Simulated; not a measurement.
# Li4Br4, r2SCAN: a self-consistent calculation at fixed positions

Program: an electronic-structure code (development build), plane waves with its own PAW datasets. The cell is a known structure type with other elements put in, at an estimated volume, with no exact symmetry. It was generated, and needn't be a real material.

## Input

Lengths are in Å, energies in eV and positions fractional. Keys for the starting density, mixing and convergence are left out.

```yaml
crystal:
  lattice:
    - [3.6871866, -0.03526695, -0.00545024]
    - [-0.06047343, 6.33747596, -0.03657639]
    - [-0.06438496, -0.03537269, 6.24558583]
  atoms:
    - { symbol: Li, position: [0.117581, 0.502598, 0.461184] }
    - { symbol: Li, position: [0.625242, 0.004784, 0.459582] }
    - { symbol: Li, position: [0.128891, 0.50136, 0.954816] }
    - { symbol: Li, position: [0.641652, 0.99997, 0.961647] }
    - { symbol: Br, position: [0.127537, 0.160899, 0.70674] }
    - { symbol: Br, position: [0.631996, 0.666239, 0.709821] }
    - { symbol: Br, position: [0.132952, 0.833718, 0.211564] }
    - { symbol: Br, position: [0.62817, 0.32835, 0.215206] }
kpoints:
  mp_grid: { grid: [5, 3, 3], shift: [0.0, 0.5, 0.5] }
magnetization:
  spin_polarized: false
scf:
  occupations: { method: fermi_dirac }
  lower_state_search: "off"
hamiltonian:
  pseudopotentials: { kind: paw }
  xc: r2scan
basis:
  ecutwfc: 500
```

## Result

- Free energy: -12005.5216 eV per cell, -1500.6902 eV per atom (its zero depends on the PAW datasets)
- Energy extrapolated to zero smearing: -12005.5216 eV per cell
- Valence electrons: 40
- k-points at the start of the run: 23
- Spin: not polarised

Electrons near each atom are the smooth valence density's integral over a sphere (radii in Å: Li 1.40, Br 1.40). The spheres may overlap, only waves up to 11 Å⁻¹ are summed, and the values aren't ionic charges.

| Atom | Electrons |
|---|---|
| Li 1 | 2.74 |
| Li 2 | 2.78 |
| Li 3 | 2.70 |
| Li 4 | 2.73 |
| Br 5 | 6.22 |
| Br 6 | 6.22 |
| Br 7 | 6.22 |
| Br 8 | 6.21 |

Long-wave Fourier components of the smooth valence density, as the integral over the cell of the density times exp(-iG·r), in electrons:

| h k l | d, Å | Re | Im |
|---|---|---|---|
| 0 1 0 | 6.336 | 0.34 | -0.01 |
| 0 0 1 | 6.245 | -0.38 | -0.03 |
| 0 1 -1 | 4.474 | 0.24 | 0.30 |
| 0 1 1 | 4.422 | -0.17 | 0.06 |
| 1 0 0 | 3.686 | 0.19 | 0.18 |
| 1 -1 0 | 3.213 | -0.90 | 0.51 |
| 1 0 -1 | 3.191 | 0.07 | -0.20 |
| 0 2 0 | 3.168 | 1.15 | -0.43 |
| 1 1 0 | 3.160 | -0.62 | 0.85 |
| 1 0 1 | 3.158 | -0.05 | 0.22 |
| 0 0 2 | 3.123 | -4.59 | -2.29 |
| 1 -1 -1 | 2.863 | 4.66 | -7.82 |
| 1 -1 1 | 2.852 | -7.46 | 5.40 |
| 0 2 -1 | 2.839 | -8.73 | 1.97 |

This state isn't known to be the ground state.
